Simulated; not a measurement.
# O12Ni2Sr4Mo2, PBE +U: a self-consistent calculation at fixed positions

Program: an electronic-structure code (development build), plane waves with its own PAW datasets. The cell matches entry 1541624 of the Crystallography Open Database, at 0.969 times its volume per atom.

## Input

Lengths are in Å, energies in eV and positions fractional. Keys for the starting density, mixing and convergence are left out.

```yaml
crystal:
  lattice:
    - [3.89745902, 3.89745902, 7.79491804]
    - [-3.89745902, 3.89745902, 0.0]
    - [3.89745902, 3.89745902, 0.0]
  atoms:
    - { symbol: O, position: [0.0, 0.75, 0.25] }
    - { symbol: O, position: [0.5, 0.25, 0.25] }
    - { symbol: O, position: [0.0, 0.25, 0.25] }
    - { symbol: O, position: [0.5, 0.75, 0.25] }
    - { symbol: O, position: [0.0, 0.25, 0.75] }
    - { symbol: O, position: [0.5, 0.75, 0.75] }
    - { symbol: O, position: [0.0, 0.75, 0.75] }
    - { symbol: O, position: [0.5, 0.25, 0.75] }
    - { symbol: O, position: [0.25, 0.0, 0.75] }
    - { symbol: O, position: [0.75, 0.5, 0.75] }
    - { symbol: O, position: [0.25, 0.5, 0.25] }
    - { symbol: O, position: [0.75, 0.0, 0.25] }
    - { symbol: Ni, position: [0.0, 0.5, 0.5], spin: 2.0 }
    - { symbol: Ni, position: [0.5, 0.0, 0.5], spin: -2.0 }
    - { symbol: Sr, position: [0.25, 0.0, 0.25] }
    - { symbol: Sr, position: [0.75, 0.5, 0.25] }
    - { symbol: Sr, position: [0.25, 0.5, 0.75] }
    - { symbol: Sr, position: [0.75, 0.0, 0.75] }
    - { symbol: Mo, position: [0.0, 0.0, 0.0], spin: 2.0 }
    - { symbol: Mo, position: [0.5, 0.5, 0.0], spin: -2.0 }
kpoints:
  mp_grid: { grid: [3, 3, 4], shift: [0.5, 0.0, 0.0] }
magnetization:
  spin_polarized: true
scf:
  occupations: { method: gaussian, width: 0.2021 }
hamiltonian:
  pseudopotentials: { kind: paw }
  xc: pbe
  hubbard:
    projectors: all-electron-ortho-atomic
    sites: [{ species: Ni, l: d, u_eff: 4.97 }]
basis:
  ecutwfc: 420
```

## Result

- Free energy: -42588.9357 eV per cell, -2129.4468 eV per atom (its zero depends on the PAW datasets)
- Energy extrapolated to zero smearing: -42588.9357 eV per cell
- Valence electrons: 176
- k-points at the start of the run: 14
- Spin: collinear
- Total spin moment of the cell: about 0.0 μB

Electrons near each atom are the smooth valence density's integral over a sphere (radii in Å: O 0.95, Ni 1.38, Sr 1.40, Mo 1.40). The spheres may overlap, only waves up to 11 Å⁻¹ are summed, and the values aren't ionic charges. The spin moments are the program's own, from other spheres that don't overlap.

| Atom | Electrons | Spin moment, μB |
|---|---|---|
| O 1 | 5.74 | 0.04 |
| O 2 | 5.74 | -0.04 |
| O 3 | 5.74 | 0.04 |
| O 4 | 5.74 | -0.04 |
| O 5 | 5.74 | 0.04 |
| O 6 | 5.74 | -0.04 |
| O 7 | 5.74 | 0.04 |
| O 8 | 5.74 | -0.04 |
| O 9 | 5.74 | -0.05 |
| O 10 | 5.74 | 0.05 |
| O 11 | 5.74 | 0.05 |
| O 12 | 5.74 | -0.05 |
| Ni 13 | 18.40 | 1.65 |
| Ni 14 | 18.40 | -1.65 |
| Sr 15 | 8.05 | 0.00 |
| Sr 16 | 8.05 | 0.00 |
| Sr 17 | 8.05 | 0.00 |
| Sr 18 | 8.05 | 0.00 |
| Mo 19 | 13.57 | 0.01 |
| Mo 20 | 13.57 | -0.01 |

Long-wave Fourier components of the smooth valence density, as its integral over the cell times exp(-iG·r), in electrons:

| h k l | d, Å | Re | Im |
|---|---|---|---|
| 0 0 1 | 4.500 | -10.6 | 0.00 |
| 1 1 0 | 4.500 | -10.6 | 0.00 |
| 1 -1 0 | 4.500 | -10.6 | 0.00 |
| 2 0 1 | 4.500 | -10.6 | 0.00 |
| 1 1 1 | 3.897 | 44.8 | 0.00 |
| 1 -1 1 | 3.897 | 44.8 | 0.00 |
| 2 0 0 | 3.897 | 44.8 | 0.00 |
| 0 2 0 | 2.756 | 39.1 | 0.00 |
| 1 1 -1 | 2.756 | 39.1 | 0.00 |
| 1 -1 -1 | 2.756 | 39.1 | 0.00 |
| 2 0 2 | 2.756 | 39.1 | 0.00 |
| 3 1 1 | 2.756 | 39.1 | 0.00 |
| 3 -1 1 | 2.756 | 39.1 | 0.00 |
| 0 2 1 | 2.350 | -12.4 | 0.00 |

This state isn't known to be the ground state.
